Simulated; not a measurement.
# Sr2Sn2H2Ga2O3CoTb, PBE: a self-consistent calculation at fixed positions

Program: an electronic-structure code (development build), plane waves with its own PAW datasets. The cell is a stack of two films. It was generated, and needn't be a real material.

## Input

Lengths are in Å, energies in eV and positions fractional. Keys for the starting density, mixing and convergence are left out.

```yaml
crystal:
  lattice:
    - [4.069104, 0.039854, -0.034432]
    - [-1.148297, -3.853604, -0.040073]
    - [-0.130583, 0.202459, 15.641183]
  atoms:
    - { symbol: Sr, position: [0.143847, 0.124522, 0.298664] }
    - { symbol: Sr, position: [0.154547, 0.104636, 0.661405] }
    - { symbol: Sn, position: [0.804019, 0.438409, 0.08737] }
    - { symbol: Sn, position: [0.819313, 0.448826, 0.447201] }
    - { symbol: H, position: [0.501285, 0.797935, 0.270917] }
    - { symbol: H, position: [0.477336, 0.788409, 0.632836] }
    - { symbol: Ga, position: [0.485805, 0.776196, 0.141258] }
    - { symbol: Ga, position: [0.47436, 0.762619, 0.513768] }
    - { symbol: O, position: [0.355113, 0.719432, 0.914757] }
    - { symbol: O, position: [0.866745, 0.206758, 0.926805] }
    - { symbol: O, position: [0.365494, 0.241854, 0.815277] }
    - { symbol: Co, position: [0.348002, 0.215288, 0.916984] }
    - { symbol: Tb, position: [0.87953, 0.725499, 0.814203] }
kpoints:
  mp_grid: { grid: [5, 5, 2], shift: [0.5, 0.0, 0.5] }
magnetization:
  spin_polarized: false
scf:
  occupations: { method: fermi_dirac }
  lower_state_search: "off"
hamiltonian:
  pseudopotentials: { kind: paw }
  xc: pbe
basis:
  ecutwfc: 420
```

## Result

- Free energy: -43499.8166 eV per cell, -3346.1397 eV per atom (its zero depends on the PAW datasets)
- Energy extrapolated to zero smearing: -43499.3225 eV per cell
- Valence electrons: 130
- k-points at the start of the run: 25
- Spin: not polarised

Electrons near each atom are the smooth valence density's integral over a sphere (radii in Å: Sr 1.40, Sn 1.40, H 0.66, Ga 1.40, O 0.95, Co 1.39, Tb 1.40). The spheres may overlap, only waves up to 11 Å⁻¹ are summed, and the values aren't ionic charges.

| Atom | Electrons |
|---|---|
| Sr 1 | 8.05 |
| Sr 2 | 8.13 |
| Sn 3 | 12.32 |
| Sn 4 | 12.41 |
| H 5 | 0.63 |
| H 6 | 0.66 |
| Ga 7 | 12.18 |
| Ga 8 | 12.16 |
| O 9 | 5.55 |
| O 10 | 5.52 |
| O 11 | 5.82 |
| Co 12 | 17.89 |
| Tb 13 | 16.90 |

Long-wave Fourier components of the smooth valence density, as its integral over the cell times exp(-iG·r), in electrons:

| h k l | d, Å | Re | Im |
|---|---|---|---|
| 0 0 1 | 15.636 | 20.0 | 14.9 |
| 0 0 2 | 7.818 | 12.0 | 19.4 |
| 0 0 3 | 5.212 | -32.8 | 1.99 |
| 0 0 4 | 3.909 | -16.8 | 3.50 |
| 1 0 0 | 3.888 | -8.67 | -0.01 |
| 0 1 0 | 3.841 | -5.02 | 2.47 |
| 1 0 -1 | 3.794 | -11.5 | -8.67 |
| 0 1 -1 | 3.753 | -2.13 | -16.1 |
| 1 0 1 | 3.752 | 4.14 | 2.31 |
| 0 1 1 | 3.708 | 1.72 | -3.62 |
| 1 0 -2 | 3.514 | -19.9 | -2.49 |
| 0 1 -2 | 3.484 | -27.4 | -5.12 |
| 1 0 2 | 3.449 | -7.95 | 14.1 |
| 0 1 2 | 3.413 | 2.23 | -4.73 |

This state isn't known to be the ground state.
